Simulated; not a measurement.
# Ti2O6Ba2, PBEsol +U: a self-consistent calculation at fixed positions

Program: an electronic-structure code (development build), plane waves with its own PAW datasets. The cell matches entry 1525437 of the Crystallography Open Database, at 0.971 times its volume per atom.

## Input

Lengths are in Å, energies in eV and positions fractional. Keys for the starting density, mixing and convergence are left out.

```yaml
crystal:
  lattice:
    - [3.95304619, 0.0, 3.98622345]
    - [0.0, 3.95304619, 0.0]
    - [3.95304619, 0.0, -3.98622345]
  atoms:
    - { symbol: Ti, position: [0.005, 0.5, 0.495] }
    - { symbol: Ti, position: [0.505, 0.5, 0.995] }
    - { symbol: O, position: [0.4895, 0.0, 0.0105] }
    - { symbol: O, position: [0.9895, 0.0, 0.5105] }
    - { symbol: O, position: [0.2395, 0.5, 0.7605] }
    - { symbol: O, position: [0.7395, 0.5, 0.2605] }
    - { symbol: O, position: [0.239, 0.5, 0.261] }
    - { symbol: O, position: [0.739, 0.5, 0.761] }
    - { symbol: Ba, position: [0.0, 0.0, 0.0] }
    - { symbol: Ba, position: [0.5, 0.0, 0.5] }
kpoints:
  mp_grid: { grid: [3, 5, 3], shift: [0.0, 0.0, 0.0] }
magnetization:
  spin_polarized: true
scf:
  occupations: { method: fermi_dirac, width: 0.0177 }
hamiltonian:
  pseudopotentials: { kind: paw }
  xc: pbesol
  hubbard: { projectors: atomic, sites: [{ species: Ti, l: d, u_eff: 4.75 }] }
basis:
  ecutwfc: 420
```

## Result

- Free energy: -20044.0818 eV per cell, -2004.4082 eV per atom (its zero depends on the PAW datasets)
- Energy extrapolated to zero smearing: -20044.0818 eV per cell
- Valence electrons: 80
- k-points at the start of the run: 12
- Spin: collinear, with every site's spin moment under 0.01 μB

Electrons near each atom are the smooth valence density's integral over a sphere (radii in Å: Ti 1.40, O 0.95, Ba 1.40). The spheres may overlap, only waves up to 11 Å⁻¹ are summed, and the values aren't ionic charges.

| Atom | Electrons |
|---|---|
| Ti 1 | 11.87 |
| Ti 2 | 11.87 |
| O 3 | 5.72 |
| O 4 | 5.72 |
| O 5 | 5.72 |
| O 6 | 5.72 |
| O 7 | 5.72 |
| O 8 | 5.72 |
| Ba 9 | 7.47 |
| Ba 10 | 7.47 |

Long-wave Fourier components of the smooth valence density, as its integral over the cell times exp(-iG·r), in electrons:

| h k l | d, Å | Re | Im |
|---|---|---|---|
| 1 0 -1 | 3.986 | -16.8 | -0.18 |
| 0 1 0 | 3.953 | -16.9 | 0.00 |
| 1 0 1 | 3.953 | -16.9 | 0.00 |
| 0 0 2 | 2.807 | 10.9 | 2.09 |
| 1 1 -1 | 2.807 | 10.9 | -2.09 |
| 1 -1 -1 | 2.807 | 10.9 | -2.09 |
| 2 0 0 | 2.807 | 10.9 | -2.09 |
| 1 1 1 | 2.795 | 10.8 | 0.00 |
| 1 -1 1 | 2.795 | 10.8 | 0.00 |
| 0 1 2 | 2.289 | 13.7 | -3.63 |
| 0 1 -2 | 2.289 | 13.7 | 3.63 |
| 2 1 0 | 2.289 | 13.7 | 3.63 |
| 2 -1 0 | 2.289 | 13.7 | 3.63 |
| 2 0 -2 | 1.993 | 28.7 | 3.67 |

This state isn't known to be the ground state.
